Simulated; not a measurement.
# LaS2Rb, PBE: a self-consistent calculation at fixed positions

Program: an electronic-structure code (development build), plane waves with its own PAW datasets. The cell is a known structure type with other elements put in, at an estimated volume. It was generated, and needn't be a real material.

## Input

Lengths are in Å, energies in eV and positions fractional. Keys for the starting density, mixing and convergence are left out.

```yaml
crystal:
  lattice:
    - [4.293853, 0.0, 0.0]
    - [-2.146926, 3.718593, 0.0]
    - [-2.146926, 1.239531, 7.764061]
  atoms:
    - { symbol: La, position: [0.5, 0.5, 0.5] }
    - { symbol: S, position: [0.2329, 0.7671, 0.6987] }
    - { symbol: S, position: [0.7671, 0.2329, 0.3013] }
    - { symbol: Rb, position: [0.0, 0.0, 0.0] }
kpoints:
  mp_grid: { grid: [5, 5, 3], shift: [0.0, 0.0, 0.0] }
magnetization:
  spin_polarized: false
scf:
  occupations: { method: fermi_dirac }
  lower_state_search: "off"
hamiltonian:
  pseudopotentials: { kind: paw }
  xc: pbe
basis:
  ecutwfc: 420
```

## Result

- Free energy: -11329.1906 eV per cell, -2832.2977 eV per atom (its zero depends on the PAW datasets)
- Energy extrapolated to zero smearing: -11329.1906 eV per cell
- Valence electrons: 32
- k-points at the start of the run: 24
- Spin: not polarised

Electrons near each atom are the smooth valence density's integral over a sphere (radii in Å: La 1.40, S 1.32, Rb 1.40). The spheres may overlap, only waves up to 11 Å⁻¹ are summed, and the values aren't ionic charges.

| Atom | Electrons |
|---|---|
| La 1 | 8.15 |
| S 2 | 5.35 |
| S 3 | 5.35 |
| Rb 4 | 7.47 |

Long-wave Fourier components of the smooth valence density, as its integral over the cell times exp(-iG·r), in electrons:

| h k l | d, Å | Re | Im |
|---|---|---|---|
| 0 0 1 | 7.764 | -4.86 | 0.00 |
| 0 0 2 | 3.882 | 5.00 | 0.00 |
| 1 0 0 | 3.672 | 0.70 | 0.00 |
| 0 1 0 | 3.672 | 0.70 | 0.00 |
| 1 -1 -1 | 3.672 | 0.70 | 0.00 |
| 1 0 -1 | 3.542 | 3.38 | 0.00 |
| 1 -1 0 | 3.542 | 3.38 | 0.00 |
| 0 1 1 | 3.542 | 3.38 | 0.00 |
| 1 0 1 | 3.134 | 14.0 | 0.00 |
| 0 1 -1 | 3.134 | 14.0 | 0.00 |
| 1 -1 -2 | 3.134 | 14.0 | 0.00 |
| 1 0 -2 | 2.906 | 2.80 | 0.00 |
| 1 -1 1 | 2.906 | 2.80 | 0.00 |
| 0 1 2 | 2.906 | 2.80 | 0.00 |

This state isn't known to be the ground state.
